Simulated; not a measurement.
# Ir4Ge6Lu6, PBE: a self-consistent calculation at fixed positions

Program: an electronic-structure code (development build), plane waves with its own PAW datasets. The cell is a crystal's, with a point defect. It was generated, and needn't be a real material.

## Input

Lengths are in Å, energies in eV and positions fractional. Keys for the starting density, mixing and convergence are left out.

```yaml
crystal:
  lattice:
    - [4.268147, 0.030133, -0.003927]
    - [2.098073, -5.000593, -0.016302]
    - [0.012881, -0.039364, -13.941413]
  atoms:
    - { symbol: Ir, position: [0.834191, 0.312264, 0.745057] }
    - { symbol: Ge, position: [0.141892, 0.710261, 0.252399] }
    - { symbol: Lu, position: [0.42372, 0.184186, 0.894113] }
    - { symbol: Lu, position: [0.578713, 0.82439, 0.390598] }
    - { symbol: Lu, position: [0.569519, 0.818507, 0.117639] }
    - { symbol: Lu, position: [0.419074, 0.186292, 0.615936] }
    - { symbol: Ge, position: [0.712419, 0.612556, 0.897806] }
    - { symbol: Ir, position: [0.309988, 0.385031, 0.4037] }
    - { symbol: Ir, position: [0.301257, 0.409233, 0.097101] }
    - { symbol: Ir, position: [0.699205, 0.559863, 0.599477] }
    - { symbol: Ge, position: [0.103544, 0.747554, 0.967772] }
    - { symbol: Ge, position: [0.921856, 0.234957, 0.464395] }
    - { symbol: Ge, position: [0.847784, 0.252459, 0.045125] }
    - { symbol: Ge, position: [0.123668, 0.749328, 0.542519] }
    - { symbol: Lu, position: [0.125717, 0.711272, 0.750825] }
    - { symbol: Lu, position: [0.843248, 0.296391, 0.240306] }
kpoints:
  mp_grid: { grid: [5, 4, 2], shift: [0.5, 0.0, 0.5] }
magnetization:
  spin_polarized: false
scf:
  occupations: { method: fermi_dirac }
  lower_state_search: "off"
hamiltonian:
  pseudopotentials: { kind: paw }
  xc: pbe
basis:
  ecutwfc: 420
```

## Result

- Free energy: -161915.7814 eV per cell, -10119.7363 eV per atom (its zero depends on the PAW datasets)
- Energy extrapolated to zero smearing: -161915.6426 eV per cell
- Valence electrons: 302
- k-points at the start of the run: 20
- Spin: not polarised

Electrons near each atom are the smooth valence density's integral over a sphere (radii in Å: Ir 1.40, Ge 1.40, Lu 1.40). The spheres may overlap, only waves up to 11 Å⁻¹ are summed, and the values aren't ionic charges.

| Atom | Electrons |
|---|---|
| Ir 1 | 16.20 |
| Ge 2 | 13.22 |
| Lu 3 | 22.96 |
| Lu 4 | 22.96 |
| Lu 5 | 23.01 |
| Lu 6 | 23.04 |
| Ge 7 | 13.34 |
| Ir 8 | 16.21 |
| Ir 9 | 16.36 |
| Ir 10 | 16.39 |
| Ge 11 | 13.32 |
| Ge 12 | 13.49 |
| Ge 13 | 13.45 |
| Ge 14 | 13.34 |
| Lu 15 | 22.97 |
| Lu 16 | 22.97 |

Long-wave Fourier components of the smooth valence density, as its integral over the cell times exp(-iG·r), in electrons:

| h k l | d, Å | Re | Im |
|---|---|---|---|
| 0 0 1 | 13.941 | -1.45 | 0.75 |
| 0 0 2 | 6.971 | 5.21 | -9.04 |
| 0 1 0 | 5.015 | -27.7 | -5.56 |
| 0 1 1 | 4.728 | 5.01 | -1.34 |
| 0 1 -1 | 4.711 | -4.65 | 4.95 |
| 0 0 3 | 4.647 | -1.89 | -4.32 |
| 0 1 2 | 4.082 | 6.26 | 3.85 |
| 0 1 -2 | 4.060 | 15.4 | -8.32 |
| 1 0 0 | 3.947 | -14.0 | 2.47 |
| 1 1 0 | 3.907 | -8.61 | 3.79 |
| 1 0 -1 | 3.799 | -16.0 | -0.74 |
| 1 0 1 | 3.798 | 13.9 | 7.08 |
| 1 1 1 | 3.766 | -24.9 | 4.58 |
| 1 1 -1 | 3.758 | 25.9 | 6.04 |

This state isn't known to be the ground state.
